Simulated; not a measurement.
# YF2, PBE: a self-consistent calculation at fixed positions

Program: an electronic-structure code (development build), plane waves with its own PAW datasets. The cell is a known structure type with other elements put in, then strained and with its atoms displaced. It was generated, and needn't be a real material.

## Input

Lengths are in Å, energies in eV and positions fractional. Keys for the starting density, mixing and convergence are left out.

```yaml
crystal:
  lattice:
    - [-0.002331, 3.000275, 2.965178]
    - [2.830995, 0.061637, 2.90121]
    - [2.862975, 2.968287, 0.029657]
  atoms:
    - { symbol: "Y", position: [0.98256, 0.990427, 0.004672] }
    - { symbol: F, position: [0.260234, 0.260539, 0.250318] }
    - { symbol: F, position: [0.757927, 0.768467, 0.739932] }
kpoints:
  mp_grid: { grid: [5, 6, 5], shift: [0.5, 0.5, 0.0] }
magnetization:
  spin_polarized: false
scf:
  occupations: { method: fermi_dirac }
  lower_state_search: "off"
hamiltonian:
  pseudopotentials: { kind: paw }
  xc: pbe
basis:
  ecutwfc: 420
```

## Result

- Free energy: -5469.5253 eV per cell, -1823.1751 eV per atom (its zero depends on the PAW datasets)
- Energy extrapolated to zero smearing: -5469.4841 eV per cell
- Valence electrons: 25
- k-points at the start of the run: 75
- Spin: not polarised

Electrons near each atom are the smooth valence density's integral over a sphere (radii in Å: Y 1.40, F 0.96). The spheres may overlap, only waves up to 11 Å⁻¹ are summed, and the values aren't ionic charges.

| Atom | Electrons |
|---|---|
| Y 1 | 8.70 |
| F 2 | 6.70 |
| F 3 | 6.70 |

Long-wave Fourier components of the smooth valence density, as its integral over the cell times exp(-iG·r), in electrons:

| h k l | d, Å | Re | Im |
|---|---|---|---|
| 1 0 0 | 3.392 | 5.74 | 0.66 |
| 1 1 1 | 3.388 | 5.97 | 0.82 |
| 0 0 1 | 3.345 | 5.40 | -0.19 |
| 0 1 0 | 3.295 | 5.96 | 0.33 |
| 1 0 1 | 2.952 | -5.67 | 0.71 |
| 1 1 0 | 2.917 | -5.64 | 2.47 |
| 0 1 1 | 2.848 | -5.68 | 0.80 |
| 2 1 1 | 2.109 | 11.4 | -0.69 |
| 1 1 2 | 2.061 | 11.2 | -0.38 |
| 1 0 -1 | 2.050 | 11.1 | -0.31 |
| 0 1 -1 | 2.043 | 11.1 | -0.73 |
| 1 -1 0 | 2.039 | 11.1 | 0.42 |
| 1 2 1 | 2.026 | 10.8 | -1.11 |
| 2 1 2 | 1.791 | 1.81 | 0.53 |

This state isn't known to be the ground state.
